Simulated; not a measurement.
# GaLi3Si, a composed functional: a self-consistent calculation at fixed positions

Program: an electronic-structure code (development build), plane waves with its own PAW datasets. The cell is a crystal's, with a point defect. It was generated, and needn't be a real material.

## Input

Lengths are in Å, energies in eV and positions fractional. Keys for the starting density, mixing and convergence are left out.

```yaml
crystal:
  lattice:
    - [2.191243, 3.748161, -0.008166]
    - [-2.125792, 3.710373, -0.009242]
    - [0.001139, -0.01064, 4.554965]
  atoms:
    - { symbol: Ga, position: [0.982959, 0.017171, 0.008062] }
    - { symbol: Li, position: [0.993109, 0.014472, 0.487141] }
    - { symbol: Li, position: [0.341204, 0.321007, 0.024027] }
    - { symbol: Li, position: [0.702391, 0.651424, 0.007803] }
    - { symbol: Si, position: [0.298648, 0.280489, 0.478185] }
kpoints:
  mp_grid: { grid: [5, 5, 4], shift: [0.0, 0.0, 0.5] }
magnetization:
  spin_polarized: false
scf:
  occupations: { method: fermi_dirac }
  lower_state_search: "off"
hamiltonian:
  pseudopotentials: { kind: paw }
  xc: { exchange: { pbe: 0.23, slater: 0.77 }, correlation: lyp }
basis:
  ecutwfc: 420
```

## Result

- Free energy: -4902.5795 eV per cell, -980.5159 eV per atom (its zero depends on the PAW datasets)
- Energy extrapolated to zero smearing: -4902.5496 eV per cell
- Valence electrons: 26
- k-points at the start of the run: 50
- Spin: not polarised

Electrons near each atom are the smooth valence density's integral over a sphere (radii in Å: Ga 1.40, Li 1.40, Si 1.40). The spheres may overlap, only waves up to 11 Å⁻¹ are summed, and the values aren't ionic charges.

| Atom | Electrons |
|---|---|
| Ga 1 | 12.10 |
| Li 2 | 3.38 |
| Li 3 | 3.46 |
| Li 4 | 2.90 |
| Si 5 | 3.09 |

Long-wave Fourier components of the smooth valence density, as its integral over the cell times exp(-iG·r), in electrons:

| h k l | d, Å | Re | Im |
|---|---|---|---|
| 0 0 1 | 4.555 | 10.8 | -1.56 |
| 1 0 0 | 3.765 | 9.90 | -0.31 |
| 1 1 0 | 3.729 | 8.30 | 0.88 |
| 0 1 0 | 3.708 | 9.66 | -3.23 |
| 1 0 -1 | 2.905 | 6.03 | 2.34 |
| 1 0 1 | 2.899 | 5.55 | 1.58 |
| 1 1 -1 | 2.892 | 5.55 | 0.10 |
| 0 1 -1 | 2.880 | 5.71 | 0.31 |
| 1 1 1 | 2.879 | 5.99 | -0.45 |
| 0 1 1 | 2.872 | 4.94 | -0.49 |
| 0 0 2 | 2.277 | 12.4 | -1.07 |
| 2 1 0 | 2.171 | 11.9 | 0.32 |
| 1 -1 0 | 2.158 | 11.8 | 1.08 |
| 1 2 0 | 2.138 | 11.8 | -0.77 |

This state isn't known to be the ground state.
